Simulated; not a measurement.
# Cr2Cl4, HSE06: a self-consistent calculation at fixed positions

Program: an electronic-structure code (development build), plane waves with its own PAW datasets. The cell matches entry 2310476 of the Crystallography Open Database, at 0.977 times its volume per atom.

## Input

Lengths are in Å, energies in eV and positions fractional. Keys for the starting density, mixing and convergence are left out.

```yaml
crystal:
  lattice:
    - [6.56949, 0.0, 0.0]
    - [0.0, 5.910656, 0.0]
    - [0.0, 0.0, 3.452927]
  atoms:
    - { symbol: Cr, position: [0.0, 0.0, 0.0], spin: 3.0 }
    - { symbol: Cr, position: [0.5, 0.5, 0.5], spin: -3.0 }
    - { symbol: Cl, position: [0.359, 0.27, 0.0] }
    - { symbol: Cl, position: [0.641, 0.73, 0.0] }
    - { symbol: Cl, position: [0.859, 0.23, 0.5] }
    - { symbol: Cl, position: [0.141, 0.77, 0.5] }
kpoints:
  mp_grid: { grid: [3, 3, 5], shift: [0, 0, 0] }
magnetization:
  spin_polarized: true
scf:
  occupations: { method: fermi_dirac }
hamiltonian:
  pseudopotentials: { kind: paw }
  xc: hse06
basis:
  ecutwfc: 420
```

## Result

- Free energy: -11082.3719 eV per cell, -1847.0620 eV per atom (its zero depends on the PAW datasets)
- Energy extrapolated to zero smearing: -11082.3719 eV per cell
- Valence electrons: 56
- k-points at the start of the run: 15
- Spin: collinear
- Total spin moment of the cell: about 0.0 μB

Electrons near each atom are the smooth valence density's integral over a sphere (radii in Å: Cr 1.40, Cl 1.28). The spheres may overlap, only waves up to 11 Å⁻¹ are summed, and the values aren't ionic charges. The spin moments are the program's own, from other spheres that don't overlap.

| Atom | Electrons | Spin moment, μB |
|---|---|---|
| Cr 1 | 13.05 | 3.44 |
| Cr 2 | 13.05 | -3.44 |
| Cl 3 | 6.31 | 0.02 |
| Cl 4 | 6.31 | 0.02 |
| Cl 5 | 6.31 | -0.02 |
| Cl 6 | 6.31 | -0.02 |

Long-wave Fourier components of the smooth valence density, as its integral over the cell times exp(-iG·r), in electrons:

| h k l | d, Å | Re | Im |
|---|---|---|---|
| 1 1 0 | 4.394 | 24.0 | 0.00 |
| 1 -1 0 | 4.394 | 24.0 | 0.00 |
| 2 0 0 | 3.285 | 16.7 | 0.00 |
| 1 0 1 | 3.057 | 9.72 | 0.00 |
| 1 0 -1 | 3.057 | 9.72 | 0.00 |
| 0 1 1 | 2.982 | 16.8 | 0.00 |
| 0 1 -1 | 2.982 | 16.8 | 0.00 |
| 0 2 0 | 2.955 | 5.31 | 0.00 |
| 2 1 0 | 2.871 | 12.7 | 0.00 |
| 2 -1 0 | 2.871 | -12.7 | 0.00 |
| 1 1 1 | 2.715 | -9.26 | 0.00 |
| 1 1 -1 | 2.715 | -9.26 | 0.00 |
| 1 -1 1 | 2.715 | 9.26 | 0.00 |
| 1 -1 -1 | 2.715 | 9.26 | 0.00 |

This state isn't known to be the ground state.
